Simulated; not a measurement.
# Al4O6, r2SCAN: a self-consistent calculation at fixed positions

Program: an electronic-structure code (development build), plane waves with its own PAW datasets. The cell is a known structure type with other elements put in, then strained and with its atoms displaced. It was generated, and needn't be a real material.

## Input

Lengths are in Å, energies in eV and positions fractional. Keys for the starting density, mixing and convergence are left out.

```yaml
crystal:
  lattice:
    - [3.140986, 3.200005, -0.002117]
    - [3.274168, -3.330055, -0.157883]
    - [1.849677, -0.182098, -6.083391]
  atoms:
    - { symbol: Al, position: [0.833812, 0.287897, 0.836013] }
    - { symbol: Al, position: [0.695641, 0.145859, 0.615554] }
    - { symbol: Al, position: [0.119154, 0.662278, 0.168874] }
    - { symbol: Al, position: [0.320541, 0.888789, 0.310715] }
    - { symbol: O, position: [0.763398, 0.640044, 0.518982] }
    - { symbol: O, position: [0.342095, 0.257785, 0.985679] }
    - { symbol: O, position: [0.247771, 0.318609, 0.479182] }
    - { symbol: O, position: [0.65972, 0.732077, 0.995838] }
    - { symbol: O, position: [0.145838, 0.863322, 0.718046] }
    - { symbol: O, position: [0.856642, 0.174042, 0.246114] }
kpoints:
  mp_grid: { grid: [4, 4, 3], shift: [0.5, 0.5, 0.0] }
magnetization:
  spin_polarized: false
scf:
  occupations: { method: fermi_dirac, width: 0.024 }
  lower_state_search: "off"
hamiltonian:
  pseudopotentials: { kind: paw }
  xc: r2scan
basis:
  ecutwfc: 500
```

## Result

- Free energy: -5556.3078 eV per cell, -555.6308 eV per atom (its zero depends on the PAW datasets)
- Energy extrapolated to zero smearing: -5556.3047 eV per cell
- Valence electrons: 48
- k-points at the start of the run: 24
- Spin: not polarised

Electrons near each atom are the smooth valence density's integral over a sphere (radii in Å: Al 1.40, O 0.95). The spheres may overlap, only waves up to 11 Å⁻¹ are summed, and the values aren't ionic charges.

| Atom | Electrons |
|---|---|
| Al 1 | 1.85 |
| Al 2 | 1.92 |
| Al 3 | 1.88 |
| Al 4 | 1.88 |
| O 5 | 5.47 |
| O 6 | 5.46 |
| O 7 | 5.44 |
| O 8 | 5.42 |
| O 9 | 5.38 |
| O 10 | 5.49 |

Long-wave Fourier components of the smooth valence density, as its integral over the cell times exp(-iG·r), in electrons:

| h k l | d, Å | Re | Im |
|---|---|---|---|
| 0 0 1 | 6.030 | -1.15 | -0.06 |
| 0 1 0 | 4.506 | 0.16 | -1.78 |
| 1 0 0 | 4.397 | 1.75 | 0.21 |
| 0 1 1 | 4.178 | -3.30 | 0.84 |
| 1 0 1 | 3.937 | -1.57 | 0.15 |
| 1 0 -1 | 3.263 | -10.5 | 1.19 |
| 1 -1 0 | 3.260 | 11.0 | -1.98 |
| 0 1 -1 | 3.224 | 10.1 | -0.75 |
| 1 1 1 | 3.143 | -0.52 | 0.32 |
| 1 1 0 | 3.045 | -4.91 | -1.93 |
| 0 0 2 | 3.015 | 7.97 | -1.01 |
| 1 -1 -1 | 2.926 | -7.68 | 0.44 |
| 0 1 2 | 2.883 | -6.30 | -0.85 |
| 1 -1 1 | 2.813 | 9.21 | 3.08 |

This state isn't known to be the ground state.
